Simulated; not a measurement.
# Te4P4, PBE: a self-consistent calculation at fixed positions

Program: an electronic-structure code (development build), plane waves with its own PAW datasets. The cell is a known structure type with other elements put in, then strained and with its atoms displaced. It was generated, and needn't be a real material.

## Input

Lengths are in Å, energies in eV and positions fractional. Keys for the starting density, mixing and convergence are left out.

```yaml
crystal:
  lattice:
    - [2.000635, 3.491973, -0.043171]
    - [-1.951447, 3.463574, -0.010315]
    - [-0.139735, -0.131334, 16.966589]
  atoms:
    - { symbol: Te, position: [0.68722, 0.635762, 0.152633] }
    - { symbol: Te, position: [0.674277, 0.689529, 0.854113] }
    - { symbol: P, position: [0.322367, 0.335405, 0.430795] }
    - { symbol: P, position: [0.312772, 0.369972, 0.570222] }
    - { symbol: P, position: [0.062079, 0.993678, 0.07119] }
    - { symbol: P, position: [0.0156, 0.997522, 0.923151] }
    - { symbol: Te, position: [0.004713, 0.016192, 0.345835] }
    - { symbol: Te, position: [0.968397, 0.99846, 0.649556] }
kpoints:
  mp_grid: { grid: [5, 5, 1], shift: [0.0, 0.0, 0.0] }
magnetization:
  spin_polarized: false
scf:
  occupations: { method: fermi_dirac }
  lower_state_search: "off"
hamiltonian:
  pseudopotentials: { kind: paw }
  xc: pbe
basis:
  ecutwfc: 420
```

## Result

- Free energy: -30938.5247 eV per cell, -3867.3156 eV per atom (its zero depends on the PAW datasets)
- Energy extrapolated to zero smearing: -30938.4628 eV per cell
- Valence electrons: 84
- k-points at the start of the run: 13
- Spin: not polarised

Electrons near each atom are the smooth valence density's integral over a sphere (radii in Å: Te 1.40, P 1.39). The spheres may overlap, only waves up to 11 Å⁻¹ are summed, and the values aren't ionic charges.

| Atom | Electrons |
|---|---|
| Te 1 | 14.02 |
| Te 2 | 14.08 |
| P 3 | 4.30 |
| P 4 | 4.38 |
| P 5 | 4.31 |
| P 6 | 4.41 |
| Te 7 | 13.98 |
| Te 8 | 14.03 |

Long-wave Fourier components of the smooth valence density, as its integral over the cell times exp(-iG·r), in electrons:

| h k l | d, Å | Re | Im |
|---|---|---|---|
| 0 0 1 | 16.963 | 0.29 | -0.48 |
| 0 0 2 | 8.482 | -7.79 | 0.20 |
| 0 0 3 | 5.654 | -0.14 | 2.78 |
| 0 0 4 | 4.241 | -40.4 | 0.45 |
| 1 1 0 | 3.477 | 11.3 | -13.5 |
| 1 0 0 | 3.457 | 14.3 | 15.6 |
| 1 1 -1 | 3.417 | -8.37 | -13.1 |
| 0 1 0 | 3.415 | 11.8 | 13.1 |
| 1 0 -1 | 3.401 | -10.0 | 13.3 |
| 1 1 1 | 3.396 | -17.3 | -16.4 |
| 0 0 5 | 3.393 | -2.13 | -0.34 |
| 1 0 1 | 3.373 | -13.1 | 11.9 |
| 0 1 1 | 3.352 | -14.1 | 16.2 |
| 0 1 -1 | 3.344 | -9.61 | 11.5 |

This state isn't known to be the ground state.
